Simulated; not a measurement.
# Ge2Ag4S8Ba2, PBE: a self-consistent calculation at fixed positions

Program: an electronic-structure code (development build), plane waves with its own PAW datasets. The cell is strained, with displaced atoms. It was generated, and needn't be a real material.

## Input

Lengths are in Å, energies in eV and positions fractional. Keys for the starting density, mixing and convergence are left out.

```yaml
crystal:
  lattice:
    - [-0.0648, 7.014636, 8.227997]
    - [3.449032, -3.57407, 4.143256]
    - [3.500147, 3.567228, -4.192618]
  atoms:
    - { symbol: Ge, position: [0.24473, 0.244822, 0.767023] }
    - { symbol: Ge, position: [0.751342, 0.74748, 0.239009] }
    - { symbol: Ag, position: [0.370655, 0.87544, 0.121715] }
    - { symbol: Ag, position: [0.861694, 0.367748, 0.61806] }
    - { symbol: Ag, position: [0.111925, 0.660706, 0.389799] }
    - { symbol: Ag, position: [0.629359, 0.158846, 0.890991] }
    - { symbol: S, position: [0.257019, 0.263537, 0.11416] }
    - { symbol: S, position: [0.765964, 0.767643, 0.636591] }
    - { symbol: S, position: [0.239235, 0.643632, 0.792585] }
    - { symbol: S, position: [0.737021, 0.101785, 0.295793] }
    - { symbol: S, position: [0.088963, 0.061496, 0.555374] }
    - { symbol: S, position: [0.564201, 0.566586, 0.06012] }
    - { symbol: S, position: [0.422148, 0.031519, 0.579556] }
    - { symbol: S, position: [0.93568, 0.530213, 0.085337] }
    - { symbol: Ba, position: [0.006569, 0.019723, 0.010566] }
    - { symbol: Ba, position: [0.504229, 0.483053, 0.497293] }
kpoints:
  mp_grid: { grid: [2, 3, 3], shift: [0.5, 0.0, 0.5] }
magnetization:
  spin_polarized: false
scf:
  occupations: { method: fermi_dirac }
  lower_state_search: "off"
hamiltonian:
  pseudopotentials: { kind: paw }
  xc: pbe
basis:
  ecutwfc: 420
```

## Result

- Free energy: -58078.8547 eV per cell, -3629.9284 eV per atom (its zero depends on the PAW datasets)
- Energy extrapolated to zero smearing: -58078.8528 eV per cell
- Valence electrons: 172
- k-points at the start of the run: 9
- Spin: not polarised

Electrons near each atom are the smooth valence density's integral over a sphere (radii in Å: Ge 1.40, Ag 1.40, S 1.32, Ba 1.40). The spheres may overlap, only waves up to 11 Å⁻¹ are summed, and the values aren't ionic charges.

| Atom | Electrons |
|---|---|
| Ge 1 | 13.17 |
| Ge 2 | 13.02 |
| Ag 3 | 18.01 |
| Ag 4 | 17.96 |
| Ag 5 | 18.05 |
| Ag 6 | 17.95 |
| S 7 | 5.36 |
| S 8 | 5.23 |
| S 9 | 5.27 |
| S 10 | 5.43 |
| S 11 | 5.49 |
| S 12 | 5.32 |
| S 13 | 5.25 |
| S 14 | 5.29 |
| Ba 15 | 7.32 |
| Ba 16 | 7.32 |

Long-wave Fourier components of the smooth valence density, as the integral over the cell of the density times exp(-iG·r), in electrons:

| h k l | d, Å | Re | Im |
|---|---|---|---|
| 1 0 0 | 10.680 | 1.19 | 0.74 |
| 0 0 1 | 5.871 | 2.18 | -0.69 |
| 0 1 0 | 5.830 | 2.05 | -1.03 |
| 0 1 -1 | 5.421 | -22.2 | -2.31 |
| 1 0 -1 | 5.360 | -20.4 | -2.68 |
| 2 0 0 | 5.340 | -20.0 | -1.85 |
| 1 1 0 | 5.286 | -8.42 | -2.80 |
| 1 1 -1 | 5.170 | -3.13 | -3.58 |
| 1 -1 0 | 4.964 | -23.4 | -9.47 |
| 1 0 1 | 4.953 | -23.1 | -3.10 |
| 1 -1 1 | 4.556 | 1.78 | 3.02 |
| 2 0 -1 | 4.148 | -3.17 | 4.22 |
| 2 1 -1 | 4.140 | -41.0 | -1.46 |
| 2 1 0 | 4.093 | -4.19 | 2.47 |

This state isn't known to be the ground state.
